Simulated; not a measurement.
# Pb3Li8, a composed functional: a self-consistent calculation at fixed positions

Program: an electronic-structure code (development build), plane waves with its own PAW datasets. The cell is strained, with displaced atoms. It was generated, and needn't be a real material.

## Input

Lengths are in Å, energies in eV and positions fractional. Keys for the starting density, mixing and convergence are left out.

```yaml
crystal:
  lattice:
    - [4.631712, 0.039525, 0.011407]
    - [-2.281627, 3.977098, -0.113517]
    - [-2.278829, 1.032938, 10.267465]
  atoms:
    - { symbol: Pb, position: [0.017394, 0.990703, 0.007016] }
    - { symbol: Li, position: [0.225373, 0.700854, 0.808788] }
    - { symbol: Li, position: [0.733867, 0.244601, 0.207443] }
    - { symbol: Li, position: [0.329511, 0.614004, 0.09246] }
    - { symbol: Li, position: [0.637017, 0.377911, 0.892841] }
    - { symbol: Li, position: [0.100928, 0.908884, 0.288253] }
    - { symbol: Li, position: [0.963276, 0.103526, 0.721776] }
    - { symbol: Pb, position: [0.499573, 0.53354, 0.357071] }
    - { symbol: Pb, position: [0.582619, 0.462946, 0.649635] }
    - { symbol: Li, position: [0.21037, 0.783902, 0.574086] }
    - { symbol: Li, position: [0.784147, 0.189588, 0.440152] }
kpoints:
  mp_grid: { grid: [5, 5, 2], shift: [0.5, 0.5, 0.0] }
magnetization:
  spin_polarized: false
scf:
  occupations: { method: fermi_dirac, width: 0.0238 }
  lower_state_search: "off"
hamiltonian:
  pseudopotentials: { kind: paw }
  xc: { exchange: rpbe, correlation: pbe }
basis:
  ecutwfc: 420
```

## Result

- Free energy: -37410.4231 eV per cell, -3400.9476 eV per atom (its zero depends on the PAW datasets)
- Energy extrapolated to zero smearing: -37410.4211 eV per cell
- Valence electrons: 66
- k-points at the start of the run: 26
- Spin: not polarised

Electrons near each atom are the smooth valence density's integral over a sphere (radii in Å: Pb 1.40, Li 1.40). The spheres may overlap, only waves up to 11 Å⁻¹ are summed, and the values aren't ionic charges.

| Atom | Electrons |
|---|---|
| Pb 1 | 12.13 |
| Li 2 | 2.68 |
| Li 3 | 2.64 |
| Li 4 | 2.79 |
| Li 5 | 2.83 |
| Li 6 | 2.86 |
| Li 7 | 2.85 |
| Pb 8 | 12.22 |
| Pb 9 | 12.23 |
| Li 10 | 2.77 |
| Li 11 | 2.85 |

Long-wave Fourier components of the smooth valence density, as its integral over the cell times exp(-iG·r), in electrons:

| h k l | d, Å | Re | Im |
|---|---|---|---|
| 0 0 1 | 10.298 | -2.79 | 0.15 |
| 0 0 2 | 5.149 | 1.57 | -0.19 |
| 1 0 0 | 3.991 | -5.83 | 2.67 |
| 0 1 0 | 3.987 | -8.08 | 0.12 |
| 1 -1 -1 | 3.928 | -5.40 | 2.47 |
| 1 0 -1 | 3.927 | 18.6 | -5.21 |
| 1 -1 0 | 3.881 | 19.1 | -6.02 |
| 0 1 1 | 3.815 | 17.5 | -0.82 |
| 0 1 -1 | 3.627 | 13.3 | 2.17 |
| 1 0 1 | 3.545 | 13.6 | -2.91 |
| 1 -1 -2 | 3.490 | 7.68 | -0.94 |
| 0 0 3 | 3.433 | 21.2 | -1.88 |
| 1 0 -2 | 3.414 | 8.19 | 0.22 |
| 1 -1 1 | 3.393 | 5.98 | -0.27 |

This state isn't known to be the ground state.
